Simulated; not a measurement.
# O6Li4Si2, PBE: a self-consistent calculation at fixed positions

Program: an electronic-structure code (development build), plane waves with its own PAW datasets. The cell matches entry 2310662 of the Crystallography Open Database, at 1.010 times its volume per atom.

## Input

Lengths are in Å, energies in eV and positions fractional. Keys for the starting density, mixing and convergence are left out.

```yaml
crystal:
  lattice:
    - [0.0, 5.413818, 0.0]
    - [4.696324, -2.706909, 0.0]
    - [0.0, 0.0, -4.691307]
  atoms:
    - { symbol: O, position: [0.462, 0.282, 0.55] }
    - { symbol: O, position: [0.538, 0.718, 0.05] }
    - { symbol: O, position: [0.18, 0.718, 0.55] }
    - { symbol: O, position: [0.82, 0.282, 0.05] }
    - { symbol: O, position: [0.1, 0.0, 0.14] }
    - { symbol: O, position: [0.9, 0.0, 0.64] }
    - { symbol: Li, position: [0.48, 0.32, 0.0] }
    - { symbol: Li, position: [0.52, 0.68, 0.5] }
    - { symbol: Li, position: [0.16, 0.68, 0.0] }
    - { symbol: Li, position: [0.84, 0.32, 0.5] }
    - { symbol: Si, position: [0.164, 0.0, 0.463] }
    - { symbol: Si, position: [0.836, 0.0, 0.963] }
kpoints:
  mp_grid: { grid: [4, 4, 4], shift: [0.0, 0.0, 0.5] }
magnetization:
  spin_polarized: false
scf:
  occupations: { method: fermi_dirac }
  lower_state_search: "off"
hamiltonian:
  pseudopotentials: { kind: paw }
  xc: pbe
basis:
  ecutwfc: 420
```

## Result

- Free energy: -5509.4095 eV per cell, -459.1175 eV per atom (its zero depends on the PAW datasets)
- Energy extrapolated to zero smearing: -5509.4095 eV per cell
- Valence electrons: 56
- k-points at the start of the run: 14
- Spin: not polarised

Electrons near each atom are the smooth valence density's integral over a sphere (radii in Å: O 0.95, Li 1.40, Si 1.40). The spheres may overlap, only waves up to 11 Å⁻¹ are summed, and the values aren't ionic charges.

| Atom | Electrons |
|---|---|
| O 1 | 5.82 |
| O 2 | 5.82 |
| O 3 | 5.82 |
| O 4 | 5.82 |
| O 5 | 6.06 |
| O 6 | 6.06 |
| Li 7 | 3.33 |
| Li 8 | 3.33 |
| Li 9 | 3.33 |
| Li 10 | 3.33 |
| Si 11 | 7.61 |
| Si 12 | 7.61 |

Long-wave Fourier components of the smooth valence density, as its integral over the cell times exp(-iG·r), in electrons:

| h k l | d, Å | Re | Im |
|---|---|---|---|
| 0 1 0 | 4.696 | 6.65 | 0.00 |
| 1 0 0 | 4.691 | 2.71 | 0.00 |
| 1 -1 0 | 4.691 | 2.71 | 0.00 |
| 1 0 1 | 3.317 | -1.35 | 5.23 |
| 1 0 -1 | 3.317 | 1.35 | 5.23 |
| 1 -1 1 | 3.317 | -1.35 | 5.23 |
| 1 -1 -1 | 3.317 | 1.35 | 5.23 |
| 1 1 0 | 2.710 | 17.1 | 0.00 |
| 1 -2 0 | 2.710 | 17.1 | 0.00 |
| 2 -1 0 | 2.707 | -13.4 | 0.00 |
| 0 2 0 | 2.348 | -9.79 | 0.00 |
| 1 1 1 | 2.347 | -7.20 | -7.60 |
| 1 1 -1 | 2.347 | 7.20 | -7.60 |
| 1 -2 1 | 2.347 | -7.20 | -7.60 |

This state isn't known to be the ground state.
